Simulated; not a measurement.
# NaNiCs2Cl6, LDA with spin-orbit coupling: a self-consistent calculation at fixed positions

Program: an electronic-structure code (development build), plane waves with its own PAW datasets. The cell is a known structure type with other elements put in, then strained and with its atoms displaced. It was generated, and needn't be a real material.

## Input

Lengths are in Å, energies in eV and positions fractional. Keys for the starting density, mixing and convergence are left out.

```yaml
crystal:
  lattice:
    - [0.05165, 5.457543, 5.421046]
    - [5.287544, 0.084299, 5.388397]
    - [5.304247, 5.441596, 0.067596]
  atoms:
    - { symbol: Na, position: [0.992142, 0.995114, 0.003864] }
    - { symbol: Ni, position: [0.505955, 0.517401, 0.488336] }
    - { symbol: Cs, position: [0.210395, 0.249511, 0.30056] }
    - { symbol: Cs, position: [0.74032, 0.774174, 0.744243] }
    - { symbol: Cl, position: [0.754189, 0.26374, 0.241531] }
    - { symbol: Cl, position: [0.245939, 0.72268, 0.278537] }
    - { symbol: Cl, position: [0.250261, 0.742673, 0.759264] }
    - { symbol: Cl, position: [0.743936, 0.264532, 0.74161] }
    - { symbol: Cl, position: [0.234122, 0.271201, 0.747216] }
    - { symbol: Cl, position: [0.737589, 0.750232, 0.26567] }
kpoints:
  mp_grid: { grid: [3, 3, 3], shift: [0.0, 0.0, 0.0] }
magnetization:
  noncollinear: true
  spin_orbit: true
scf:
  occupations: { method: cold, width: 0.0549 }
hamiltonian:
  pseudopotentials: { kind: paw_fr }
  xc: lda
basis:
  ecutwfc: 420
```

## Result

- Free energy: -24533.8833 eV per cell, -2453.3883 eV per atom (its zero depends on the PAW datasets)
- Energy extrapolated to zero smearing: -24533.8823 eV per cell
- Valence electrons: 87
- k-points at the start of the run: 14
- Spin: spinor wavefunctions, with every site's spin moment under 0.01 μB

Electrons near each atom are the smooth valence density's integral over a sphere (radii in Å: Na 1.40, Ni 1.38, Cs 1.40, Cl 1.28). The spheres may overlap, only waves up to 11 Å⁻¹ are summed, and the values aren't ionic charges.

| Atom | Electrons |
|---|---|
| Na 1 | 8.32 |
| Ni 2 | 16.87 |
| Cs 3 | 6.66 |
| Cs 4 | 6.65 |
| Cl 5 | 6.07 |
| Cl 6 | 6.08 |
| Cl 7 | 6.08 |
| Cl 8 | 6.08 |
| Cl 9 | 6.06 |
| Cl 10 | 6.10 |

Long-wave Fourier components of the smooth valence density, as its integral over the cell times exp(-iG·r), in electrons:

| h k l | d, Å | Re | Im |
|---|---|---|---|
| 1 1 1 | 6.254 | -8.47 | 1.66 |
| 1 0 0 | 6.173 | -6.99 | 1.19 |
| 0 0 1 | 6.151 | -12.1 | -0.92 |
| 0 1 0 | 6.125 | -10.5 | 1.93 |
| 1 0 1 | 5.406 | 23.2 | 1.33 |
| 1 1 0 | 5.370 | 23.0 | -2.53 |
| 0 1 1 | 5.270 | 23.3 | 0.82 |
| 2 1 1 | 3.846 | 21.3 | -1.53 |
| 1 1 2 | 3.798 | 21.1 | -1.17 |
| 0 1 -1 | 3.775 | 21.2 | -2.56 |
| 1 2 1 | 3.773 | 21.0 | -1.49 |
| 1 -1 0 | 3.750 | 21.0 | 4.56 |
| 1 0 -1 | 3.749 | 20.5 | 1.09 |
| 2 1 2 | 3.281 | -6.13 | 1.12 |

A later search on this cell and these settings reached a lower state, so the state above isn't the ground state.
